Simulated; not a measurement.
# As2P2O8, r2SCAN with spin-orbit coupling: a self-consistent calculation at fixed positions

Program: an electronic-structure code (development build), plane waves with its own PAW datasets. The cell is a known structure type with other elements put in, then strained and with its atoms displaced. It was generated, and needn't be a real material.

## Input

Lengths are in Å, energies in eV and positions fractional. Keys for the starting density, mixing and convergence are left out.

```yaml
crystal:
  lattice:
    - [4.639933, -0.005761, -0.061947]
    - [-0.008342, 6.882312, -0.023145]
    - [-0.5501, -0.014697, 4.497525]
  atoms:
    - { symbol: As, position: [0.146144, 0.247196, 0.158974] }
    - { symbol: As, position: [0.863958, 0.74566, 0.842214] }
    - { symbol: P, position: [0.370316, 0.745695, 0.307304] }
    - { symbol: P, position: [0.633418, 0.256617, 0.704888] }
    - { symbol: O, position: [0.68638, 0.749489, 0.230681] }
    - { symbol: O, position: [0.31718, 0.243652, 0.770544] }
    - { symbol: O, position: [0.602592, 0.248149, 0.363689] }
    - { symbol: O, position: [0.393141, 0.758216, 0.632688] }
    - { symbol: O, position: [0.209213, 0.580979, 0.172846] }
    - { symbol: O, position: [0.78902, 0.081233, 0.826607] }
    - { symbol: O, position: [0.7897, 0.416781, 0.815684] }
    - { symbol: O, position: [0.217077, 0.923241, 0.172455] }
kpoints:
  mp_grid: { grid: [4, 3, 4], shift: [0.5, 0.5, 0.0] }
magnetization:
  noncollinear: true
  spin_orbit: true
scf:
  occupations: { method: gaussian, width: 0.27 }
hamiltonian:
  pseudopotentials: { kind: paw_fr }
  xc: r2scan
basis:
  ecutwfc: 500
```

## Result

- Free energy: -15787.2153 eV per cell, -1315.6013 eV per atom (its zero depends on the PAW datasets)
- Energy extrapolated to zero smearing: -15787.2153 eV per cell
- Valence electrons: 88
- k-points at the start of the run: 24
- Spin: spinor wavefunctions, with every site's spin moment under 0.01 μB

Electrons near each atom are the smooth valence density's integral over a sphere (radii in Å: As 1.40, P 1.39, O 0.95). The spheres may overlap, only waves up to 11 Å⁻¹ are summed, and the values aren't ionic charges.

| Atom | Electrons |
|---|---|
| As 1 | 13.48 |
| As 2 | 13.41 |
| P 3 | 10.83 |
| P 4 | 11.13 |
| O 5 | 5.89 |
| O 6 | 5.91 |
| O 7 | 5.89 |
| O 8 | 5.96 |
| O 9 | 6.01 |
| O 10 | 5.96 |
| O 11 | 6.11 |
| O 12 | 5.93 |

Long-wave Fourier components of the smooth valence density, as its integral over the cell times exp(-iG·r), in electrons:

| h k l | d, Å | Re | Im |
|---|---|---|---|
| 0 1 0 | 6.882 | 0.34 | -0.25 |
| 1 0 0 | 4.598 | 3.56 | -0.51 |
| 0 0 1 | 4.490 | 15.0 | 0.10 |
| 1 -1 0 | 3.829 | 6.69 | -1.38 |
| 1 1 0 | 3.817 | -7.72 | -0.25 |
| 0 1 -1 | 3.772 | 3.17 | 0.09 |
| 0 1 1 | 3.749 | -2.93 | -0.36 |
| 1 0 -1 | 3.453 | 34.7 | -0.92 |
| 0 2 0 | 3.441 | -34.0 | -0.98 |
| 1 1 -1 | 3.090 | -1.37 | 0.04 |
| 1 -1 -1 | 3.083 | 0.59 | 0.67 |
| 1 0 1 | 3.016 | -4.60 | 0.22 |
| 1 -1 1 | 2.769 | 17.6 | -1.23 |
| 1 -2 0 | 2.759 | 2.21 | 0.94 |

This state isn't known to be the ground state.
